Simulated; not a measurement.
# PtZn, a composed functional: a self-consistent calculation at fixed positions

Program: an electronic-structure code (development build), plane waves with its own PAW datasets. The cell is strained, with displaced atoms. It was generated, and needn't be a real material.

## Input

Lengths are in Å, energies in eV and positions fractional. Keys for the starting density, mixing and convergence are left out.

```yaml
crystal:
  lattice:
    - [2.838754, 0.032889, -0.015132]
    - [0.032889, 2.818306, -0.017249]
    - [-0.018545, -0.021139, 3.494036]
  atoms:
    - { symbol: Pt, position: [0.005178, 0.993115, 0.00268] }
    - { symbol: Zn, position: [0.480447, 0.52131, 0.51005] }
kpoints:
  mp_grid: { grid: [4, 4, 3], shift: [0, 0, 0] }
magnetization:
  spin_polarized: false
scf:
  occupations: { method: fermi_dirac }
hamiltonian:
  pseudopotentials: { kind: paw }
  xc:
    exchange: pbe
    correlation: pbe
    exx: [{ coeff: 0.228, omega: 0.576 }, { coeff: 0.038 }]
basis:
  ecutwfc: 420
```

## Result

The hybrid ran on the mesh above. Its free energy and density were then corrected to a 6×6×5 mesh, by adding the change that a PBE run showed between the two meshes.

- Free energy: -15844.7045 eV per cell, -7922.3523 eV per atom (its zero depends on the PAW datasets)
- Valence electrons: 30
- k-points at the start of the run: 26
- Spin: not polarised

Electrons near each atom are the smooth valence density's integral over a sphere (radii in Å: Pt 1.40, Zn 1.40). The spheres may overlap, only waves up to 11 Å⁻¹ are summed, and the values aren't ionic charges.

| Atom | Electrons |
|---|---|
| Pt 1 | 17.17 |
| Zn 2 | 11.56 |

Long-wave Fourier components of the smooth valence density, as its integral over the cell times exp(-iG·r), in electrons:

| h k l | d, Å | Re | Im |
|---|---|---|---|
| 0 0 1 | 3.494 | 3.24 | 0.37 |
| 1 0 0 | 2.838 | 2.16 | -1.35 |
| 0 1 0 | 2.818 | 2.14 | 1.55 |
| 1 0 -1 | 2.214 | 14.3 | 1.17 |
| 0 1 -1 | 2.206 | 14.3 | -0.04 |
| 1 0 1 | 2.192 | 14.2 | 0.05 |
| 0 1 1 | 2.180 | 14.1 | -1.15 |
| 1 1 0 | 2.023 | 13.0 | 0.00 |
| 1 -1 0 | 1.977 | 12.4 | 1.14 |
| 1 1 -1 | 1.763 | -0.76 | -0.16 |
| 0 0 2 | 1.747 | 10.5 | -0.88 |
| 1 1 1 | 1.739 | -0.83 | 0.39 |
| 1 -1 1 | 1.721 | -0.81 | -1.52 |
| 1 -1 -1 | 1.720 | -0.63 | -2.05 |

This state isn't known to be the ground state.
